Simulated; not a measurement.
# KRhW4Si2, PBEsol: a self-consistent calculation at fixed positions

Program: an electronic-structure code (development build), plane waves with its own PAW datasets. The cell is a known structure type with other elements put in, at an estimated volume. It was generated, and needn't be a real material.

## Input

Lengths are in Å, energies in eV and positions fractional. Keys for the starting density, mixing and convergence are left out.

```yaml
crystal:
  lattice:
    - [4.304339, 0.0, 0.0]
    - [0.0, 4.304339, 0.0]
    - [0.0, 0.0, 8.543742]
  atoms:
    - { symbol: K, position: [0.0, 0.0, 0.5] }
    - { symbol: Rh, position: [0.0, 0.0, 0.0] }
    - { symbol: W, position: [0.0, 0.5, 0.168] }
    - { symbol: W, position: [0.5, 0.0, 0.168] }
    - { symbol: W, position: [0.0, 0.5, 0.832] }
    - { symbol: W, position: [0.5, 0.0, 0.832] }
    - { symbol: Si, position: [0.5, 0.5, 0.3574] }
    - { symbol: Si, position: [0.5, 0.5, 0.6426] }
kpoints:
  mp_grid: { grid: [4, 4, 2], shift: [0.5, 0.5, 0.5] }
magnetization:
  spin_polarized: false
scf:
  occupations: { method: fermi_dirac }
  lower_state_search: "off"
hamiltonian:
  pseudopotentials: { kind: paw }
  xc: pbesol
basis:
  ecutwfc: 420
```

## Result

- Free energy: -50118.5506 eV per cell, -6264.8188 eV per atom (its zero depends on the PAW datasets)
- Energy extrapolated to zero smearing: -50118.4173 eV per cell
- Valence electrons: 90
- k-points at the start of the run: 3
- Spin: not polarised

Electrons near each atom are the smooth valence density's integral over a sphere (radii in Å: K 1.40, Rh 1.40, W 1.40, Si 1.40). The spheres may overlap, only waves up to 11 Å⁻¹ are summed, and the values aren't ionic charges.

| Atom | Electrons |
|---|---|
| K 1 | 7.95 |
| Rh 2 | 16.87 |
| W 3 | 12.31 |
| W 4 | 12.31 |
| W 5 | 12.31 |
| W 6 | 12.31 |
| Si 7 | 3.46 |
| Si 8 | 3.46 |

Long-wave Fourier components of the smooth valence density, as its integral over the cell times exp(-iG·r), in electrons:

| h k l | d, Å | Re | Im |
|---|---|---|---|
| 0 0 1 | 8.544 | 28.7 | 0.00 |
| 0 1 0 | 4.304 | 15.6 | 0.00 |
| 1 0 0 | 4.304 | 15.6 | 0.00 |
| 0 0 2 | 4.272 | -1.58 | 0.00 |
| 0 1 1 | 3.844 | 8.83 | 0.00 |
| 0 1 -1 | 3.844 | 8.83 | 0.00 |
| 1 0 1 | 3.844 | 8.83 | 0.00 |
| 1 0 -1 | 3.844 | 8.83 | 0.00 |
| 1 1 0 | 3.044 | -11.4 | 0.00 |
| 1 -1 0 | 3.044 | -11.4 | 0.00 |
| 0 1 2 | 3.032 | 16.4 | 0.00 |
| 0 1 -2 | 3.032 | 16.4 | 0.00 |
| 1 0 2 | 3.032 | 16.4 | 0.00 |
| 1 0 -2 | 3.032 | 16.4 | 0.00 |

This state isn't known to be the ground state.
